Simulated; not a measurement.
# Pt4Sr, PBEsol: a self-consistent calculation at fixed positions

Program: an electronic-structure code (development build), plane waves with its own PAW datasets. The cell is a known structure type with other elements put in, at an estimated volume. It was generated, and needn't be a real material.

## Input

Lengths are in Å, energies in eV and positions fractional. Keys for the starting density, mixing and convergence are left out.

```yaml
crystal:
  lattice:
    - [0.0, 4.371727, 0.0]
    - [4.371727, 0.0, 0.0]
    - [2.185863, 2.185863, -5.181839]
  atoms:
    - { symbol: Pt, position: [0.75, 0.25, 0.5] }
    - { symbol: Pt, position: [0.25, 0.75, 0.5] }
    - { symbol: Pt, position: [0.377, 0.377, 0.246] }
    - { symbol: Pt, position: [0.623, 0.623, 0.754] }
    - { symbol: Sr, position: [0.0, 0.0, 0.0] }
kpoints:
  mp_grid: { grid: [5, 5, 4], shift: [0.0, 0.0, 0.0] }
magnetization:
  spin_polarized: false
scf:
  occupations: { method: fermi_dirac }
  lower_state_search: "off"
hamiltonian:
  pseudopotentials: { kind: paw }
  xc: pbesol
basis:
  ecutwfc: 420
```

## Result

- Free energy: -53028.4493 eV per cell, -10605.6899 eV per atom (its zero depends on the PAW datasets)
- Energy extrapolated to zero smearing: -53028.3686 eV per cell
- Valence electrons: 82
- k-points at the start of the run: 33
- Spin: not polarised

Electrons near each atom are the smooth valence density's integral over a sphere (radii in Å: Pt 1.40, Sr 1.40). The spheres may overlap, only waves up to 11 Å⁻¹ are summed, and the values aren't ionic charges.

| Atom | Electrons |
|---|---|
| Pt 1 | 17.11 |
| Pt 2 | 17.11 |
| Pt 3 | 17.19 |
| Pt 4 | 17.19 |
| Sr 5 | 8.05 |

Long-wave Fourier components of the smooth valence density, as its integral over the cell times exp(-iG·r), in electrons:

| h k l | d, Å | Re | Im |
|---|---|---|---|
| 0 0 1 | 5.182 | -21.9 | 0.00 |
| 1 0 1 | 4.028 | -13.0 | 0.00 |
| 0 1 0 | 4.028 | -13.0 | 0.00 |
| 0 1 1 | 4.028 | -13.0 | 0.00 |
| 1 0 0 | 4.028 | -13.0 | 0.00 |
| 1 1 1 | 3.091 | 4.68 | 0.00 |
| 1 -1 0 | 3.091 | 4.68 | 0.00 |
| 0 1 2 | 2.711 | 17.3 | 0.00 |
| 0 1 -1 | 2.711 | 17.3 | 0.00 |
| 1 0 2 | 2.711 | 17.3 | 0.00 |
| 1 0 -1 | 2.711 | 17.3 | 0.00 |
| 1 1 0 | 2.655 | 23.5 | 0.00 |
| 1 1 2 | 2.655 | 23.5 | 0.00 |
| 1 -1 1 | 2.655 | 23.5 | 0.00 |

This state isn't known to be the ground state.
